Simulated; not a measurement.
# Ba2Ti2O6, PBE: a self-consistent calculation at fixed positions

Program: an electronic-structure code (development build), plane waves with its own PAW datasets. The cell matches entry 9014273 of the Crystallography Open Database, at 0.988 times its volume per atom.

## Input

Lengths are in Å, energies in eV and positions fractional. Keys for the starting density, mixing and convergence are left out.

```yaml
crystal:
  lattice:
    - [3.97031733, 0.0, 0.0]
    - [0.0, 7.94063466, 0.0]
    - [0.0, 0.0, 4.01015995]
  atoms:
    - { symbol: Ba, position: [0.0, 0.0, 0.0] }
    - { symbol: Ba, position: [0.0, 0.5, 0.0] }
    - { symbol: Ti, position: [0.5, 0.25, 0.265] }
    - { symbol: Ti, position: [0.5, 0.75, 0.265] }
    - { symbol: O, position: [0.5, 0.25, 0.977] }
    - { symbol: O, position: [0.5, 0.75, 0.977] }
    - { symbol: O, position: [0.5, 0.0, 0.236] }
    - { symbol: O, position: [0.5, 0.5, 0.236] }
    - { symbol: O, position: [0.0, 0.25, 0.236] }
    - { symbol: O, position: [0.0, 0.75, 0.236] }
kpoints:
  mp_grid: { grid: [5, 3, 5], shift: [0.0, 0.5, 0.5] }
magnetization:
  spin_polarized: true
scf:
  occupations: { method: fermi_dirac }
hamiltonian:
  pseudopotentials: { kind: paw }
  xc: pbe
basis:
  ecutwfc: 420
```

## Result

- Free energy: -20282.4802 eV per cell, -2028.2480 eV per atom (its zero depends on the PAW datasets)
- Energy extrapolated to zero smearing: -20282.4802 eV per cell
- Valence electrons: 80
- k-points at the start of the run: 18
- Spin: collinear, with every site's spin moment under 0.01 μB

Electrons near each atom are the smooth valence density's integral over a sphere (radii in Å: Ba 1.40, Ti 1.40, O 0.95). The spheres may overlap, only waves up to 11 Å⁻¹ are summed, and the values aren't ionic charges.

| Atom | Electrons |
|---|---|
| Ba 1 | 8.01 |
| Ba 2 | 8.01 |
| Ti 3 | 15.57 |
| Ti 4 | 15.57 |
| O 5 | 7.38 |
| O 6 | 7.38 |
| O 7 | 5.90 |
| O 8 | 5.90 |
| O 9 | 5.90 |
| O 10 | 5.90 |

Long-wave Fourier components of the smooth valence density, as its integral over the cell times exp(-iG·r), in electrons:

| h k l | d, Å | Re | Im |
|---|---|---|---|
| 0 0 1 | 4.010 | 20.9 | -37.0 |
| 0 2 0 | 3.970 | -17.0 | 0.00 |
| 1 0 0 | 3.970 | -17.0 | 0.00 |
| 0 2 1 | 2.821 | -0.75 | 13.0 |
| 0 2 -1 | 2.821 | -0.75 | -13.0 |
| 1 0 1 | 2.821 | -0.75 | 13.0 |
| 1 0 -1 | 2.821 | -0.75 | -13.0 |
| 1 2 0 | 2.807 | 11.3 | 0.00 |
| 1 -2 0 | 2.807 | 11.3 | 0.00 |
| 1 2 1 | 2.300 | 8.26 | 4.00 |
| 1 2 -1 | 2.300 | 8.26 | -4.00 |
| 1 -2 1 | 2.300 | 8.26 | 4.00 |
| 1 -2 -1 | 2.300 | 8.26 | -4.00 |
| 0 0 2 | 2.005 | -13.7 | 1.84 |

This state isn't known to be the ground state.
